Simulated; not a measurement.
# Cu2ScLaO4, a composed functional: a self-consistent calculation at fixed positions

Program: an electronic-structure code (development build), plane waves with its own PAW datasets. The cell is a crystal's, with a point defect. It was generated, and needn't be a real material.

## Input

Lengths are in Å, energies in eV and positions fractional. Keys for the starting density, mixing and convergence are left out.

```yaml
crystal:
  lattice:
    - [5.499034, 3.191698, -0.063067]
    - [-1.869403, 3.25473, 0.025872]
    - [-0.047986, -2.153061, 5.700736]
  atoms:
    - { symbol: Cu, position: [0.005779, 0.974824, 0.012961] }
    - { symbol: Cu, position: [0.477812, 0.519424, 0.006065] }
    - { symbol: Sc, position: [0.277344, 0.751334, 0.506807] }
    - { symbol: La, position: [0.762998, 0.275297, 0.525208] }
    - { symbol: O, position: [0.051647, 0.184583, 0.321979] }
    - { symbol: O, position: [0.560132, 0.693204, 0.300441] }
    - { symbol: O, position: [0.433496, 0.369581, 0.674528] }
    - { symbol: O, position: [0.951193, 0.840377, 0.684137] }
kpoints:
  mp_grid: { grid: [3, 5, 3], shift: [0.0, 0.0, 0.0] }
magnetization:
  spin_polarized: false
scf:
  occupations: { method: gaussian, width: 0.0204 }
  lower_state_search: "off"
hamiltonian:
  pseudopotentials: { kind: paw }
  xc: { exchange: { rpw86: 0.49, slater: 0.51 }, correlation: pbe }
basis:
  ecutwfc: 420
```

## Result

- Free energy: -23687.7878 eV per cell, -2960.9735 eV per atom (its zero depends on the PAW datasets)
- Energy extrapolated to zero smearing: -23687.7878 eV per cell
- Valence electrons: 84
- k-points at the start of the run: 23
- Spin: not polarised

Electrons near each atom are the smooth valence density's integral over a sphere (radii in Å: Cu 1.40, Sc 1.40, La 1.40, O 0.95). The spheres may overlap, only waves up to 11 Å⁻¹ are summed, and the values aren't ionic charges.

| Atom | Electrons |
|---|---|
| Cu 1 | 19.00 |
| Cu 2 | 19.23 |
| Sc 3 | 9.31 |
| La 4 | 8.34 |
| O 5 | 5.63 |
| O 6 | 5.71 |
| O 7 | 5.64 |
| O 8 | 5.67 |

Long-wave Fourier components of the smooth valence density, as its integral over the cell times exp(-iG·r), in electrons:

| h k l | d, Å | Re | Im |
|---|---|---|---|
| 1 0 0 | 6.229 | -0.35 | -4.16 |
| 0 0 1 | 5.702 | 8.96 | -0.75 |
| 1 0 -1 | 4.703 | 0.54 | -1.01 |
| 1 0 1 | 3.839 | 0.49 | -0.86 |
| 0 1 0 | 3.580 | -1.33 | 6.85 |
| 0 1 -1 | 3.551 | 0.31 | 4.41 |
| 1 -1 0 | 3.182 | 32.2 | 3.79 |
| 1 1 -1 | 3.181 | 33.9 | 2.51 |
| 2 0 0 | 3.114 | 32.4 | 5.99 |
| 1 1 0 | 3.031 | 42.1 | -0.44 |
| 2 0 -1 | 2.999 | 43.4 | 2.65 |
| 1 -1 1 | 2.996 | 42.9 | -1.58 |
| 0 0 2 | 2.851 | 26.2 | -5.85 |
| 1 0 -2 | 2.815 | -0.64 | -4.86 |

This state isn't known to be the ground state.
